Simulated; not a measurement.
# Be2K2F8PbO, r2SCAN: a self-consistent calculation at fixed positions

Program: an electronic-structure code (development build), plane waves with its own PAW datasets. The cell is a crystal's, with a point defect. It was generated, and needn't be a real material.

## Input

Lengths are in Å, energies in eV and positions fractional. Keys for the starting density, mixing and convergence are left out.

```yaml
crystal:
  lattice:
    - [5.505911, 0.010346, -0.0092]
    - [-2.743996, 4.679916, 0.061159]
    - [-2.761494, 1.63833, 6.94706]
  atoms:
    - { symbol: Be, position: [0.405597, 0.581069, 0.240574] }
    - { symbol: Be, position: [0.596735, 0.368684, 0.790382] }
    - { symbol: K, position: [0.18748, 0.79048, 0.613527] }
    - { symbol: K, position: [0.802535, 0.215314, 0.37202] }
    - { symbol: F, position: [0.316548, 0.640176, 0.979032] }
    - { symbol: F, position: [0.617936, 0.294774, 0.018072] }
    - { symbol: Pb, position: [0.991368, 0.004857, 0.008927] }
    - { symbol: F, position: [0.248565, 0.747694, 0.296534] }
    - { symbol: F, position: [0.288068, 0.219995, 0.294955] }
    - { symbol: F, position: [0.723028, 0.675166, 0.303895] }
    - { symbol: F, position: [0.701075, 0.284199, 0.693262] }
    - { symbol: F, position: [0.240053, 0.248907, 0.706832] }
    - { symbol: F, position: [0.740465, 0.727443, 0.709625] }
    - { symbol: O, position: [0.002779, 0.428536, 0.975052] }
kpoints:
  mp_grid: { grid: [4, 4, 3], shift: [0.0, 0.5, 0.0] }
magnetization:
  spin_polarized: false
scf:
  occupations: { method: fermi_dirac }
  lower_state_search: "off"
hamiltonian:
  pseudopotentials: { kind: paw }
  xc: r2scan
basis:
  ecutwfc: 500
```

## Result

- Free energy: -22249.4482 eV per cell, -1589.2463 eV per atom (its zero depends on the PAW datasets)
- Energy extrapolated to zero smearing: -22249.4482 eV per cell
- Valence electrons: 98
- k-points at the start of the run: 24
- Spin: not polarised

Electrons near each atom are the smooth valence density's integral over a sphere (radii in Å: Be 1.31, K 1.40, F 0.96, Pb 1.40, O 0.95). The spheres may overlap, only waves up to 11 Å⁻¹ are summed, and the values aren't ionic charges.

| Atom | Electrons |
|---|---|
| Be 1 | 4.05 |
| Be 2 | 5.80 |
| K 3 | 7.87 |
| K 4 | 7.86 |
| F 5 | 6.74 |
| F 6 | 6.76 |
| Pb 7 | 11.81 |
| F 8 | 6.74 |
| F 9 | 6.77 |
| F 10 | 6.81 |
| F 11 | 6.86 |
| F 12 | 6.75 |
| F 13 | 6.77 |
| O 14 | 5.59 |

Long-wave Fourier components of the smooth valence density, as its integral over the cell times exp(-iG·r), in electrons:

| h k l | d, Å | Re | Im |
|---|---|---|---|
| 0 0 1 | 6.922 | 7.98 | -0.02 |
| 1 0 0 | 4.644 | 6.95 | -0.85 |
| 1 -1 -1 | 4.635 | 0.72 | 4.96 |
| 0 1 0 | 4.546 | -2.75 | -4.69 |
| 0 1 1 | 4.309 | 1.03 | -5.77 |
| 1 0 -1 | 4.308 | 8.84 | -2.18 |
| 1 -1 0 | 4.287 | 2.09 | -5.55 |
| 1 -1 -2 | 3.526 | -3.05 | 9.84 |
| 1 0 1 | 3.523 | 1.68 | 0.12 |
| 0 0 2 | 3.461 | -5.72 | 1.18 |
| 0 1 -1 | 3.437 | -4.50 | -1.90 |
| 0 1 2 | 3.145 | 4.15 | -4.85 |
| 1 0 -2 | 3.114 | 11.6 | -1.07 |
| 1 -1 1 | 3.100 | 4.76 | 5.95 |

This state isn't known to be the ground state.
